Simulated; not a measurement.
# PdHgCl6Cs2, LDA: a self-consistent calculation at fixed positions

Program: an electronic-structure code (development build), plane waves with its own PAW datasets. The cell is strained, with displaced atoms. It was generated, and needn't be a real material.

## Input

Lengths are in Å, energies in eV and positions fractional. Keys for the starting density, mixing and convergence are left out.

```yaml
crystal:
  lattice:
    - [-0.046941, 7.364057, 0.083408]
    - [7.439691, -0.046941, 0.102045]
    - [3.621722, 3.59754, -5.353976]
  atoms:
    - { symbol: Pd, position: [0.994911, 0.99762, 0.024869] }
    - { symbol: Hg, position: [0.505319, 0.476964, 0.002108] }
    - { symbol: Cl, position: [0.313029, 0.303594, 0.380455] }
    - { symbol: Cl, position: [0.685371, 0.667266, 0.608499] }
    - { symbol: Cs, position: [0.739471, 0.256435, 0.48587] }
    - { symbol: Cs, position: [0.248219, 0.742453, 0.51935] }
    - { symbol: Cl, position: [0.195338, 0.219305, 0.034022] }
    - { symbol: Cl, position: [0.232863, 0.817325, 0.99333] }
    - { symbol: Cl, position: [0.791313, 0.795897, 0.961433] }
    - { symbol: Cl, position: [0.76629, 0.220831, 0.986026] }
kpoints:
  mp_grid: { grid: [3, 3, 4], shift: [0.0, 0.5, 0.5] }
magnetization:
  spin_polarized: false
scf:
  occupations: { method: fermi_dirac, width: 0.0724 }
  lower_state_search: "off"
hamiltonian:
  pseudopotentials: { kind: paw }
  xc: lda
basis:
  ecutwfc: 420
```

## Result

- Free energy: -37651.8143 eV per cell, -3765.1814 eV per atom (its zero depends on the PAW datasets)
- Energy extrapolated to zero smearing: -37651.8143 eV per cell
- Valence electrons: 98
- k-points at the start of the run: 18
- Spin: not polarised

Electrons near each atom are the smooth valence density's integral over a sphere (radii in Å: Pd 1.40, Hg 1.40, Cl 1.28, Cs 1.40). The spheres may overlap, only waves up to 11 Å⁻¹ are summed, and the values aren't ionic charges.

| Atom | Electrons |
|---|---|
| Pd 1 | 17.41 |
| Hg 2 | 19.08 |
| Cl 3 | 6.47 |
| Cl 4 | 6.36 |
| Cs 5 | 6.66 |
| Cs 6 | 6.65 |
| Cl 7 | 6.25 |
| Cl 8 | 6.25 |
| Cl 9 | 6.15 |
| Cl 10 | 6.19 |

Long-wave Fourier components of the smooth valence density, as its integral over the cell times exp(-iG·r), in electrons:

| h k l | d, Å | Re | Im |
|---|---|---|---|
| 0 1 0 | 6.222 | -0.43 | -3.30 |
| 1 0 0 | 6.164 | -1.71 | 1.24 |
| 0 1 1 | 6.064 | -1.69 | -5.12 |
| 1 0 1 | 6.035 | -1.71 | -1.12 |
| 0 0 1 | 5.444 | 34.0 | -1.82 |
| 1 -1 0 | 5.267 | 32.0 | -4.37 |
| 1 1 1 | 5.198 | 31.2 | 0.45 |
| 1 1 0 | 3.828 | 31.7 | 1.03 |
| 1 -1 1 | 3.792 | 30.1 | -4.77 |
| 1 -1 -1 | 3.779 | 29.6 | 1.39 |
| 0 2 1 | 3.719 | 28.4 | 6.05 |
| 1 1 2 | 3.695 | 27.8 | -3.51 |
| 2 0 1 | 3.681 | 27.5 | -2.91 |
| 0 1 -1 | 3.298 | 12.9 | -0.20 |

This state isn't known to be the ground state.
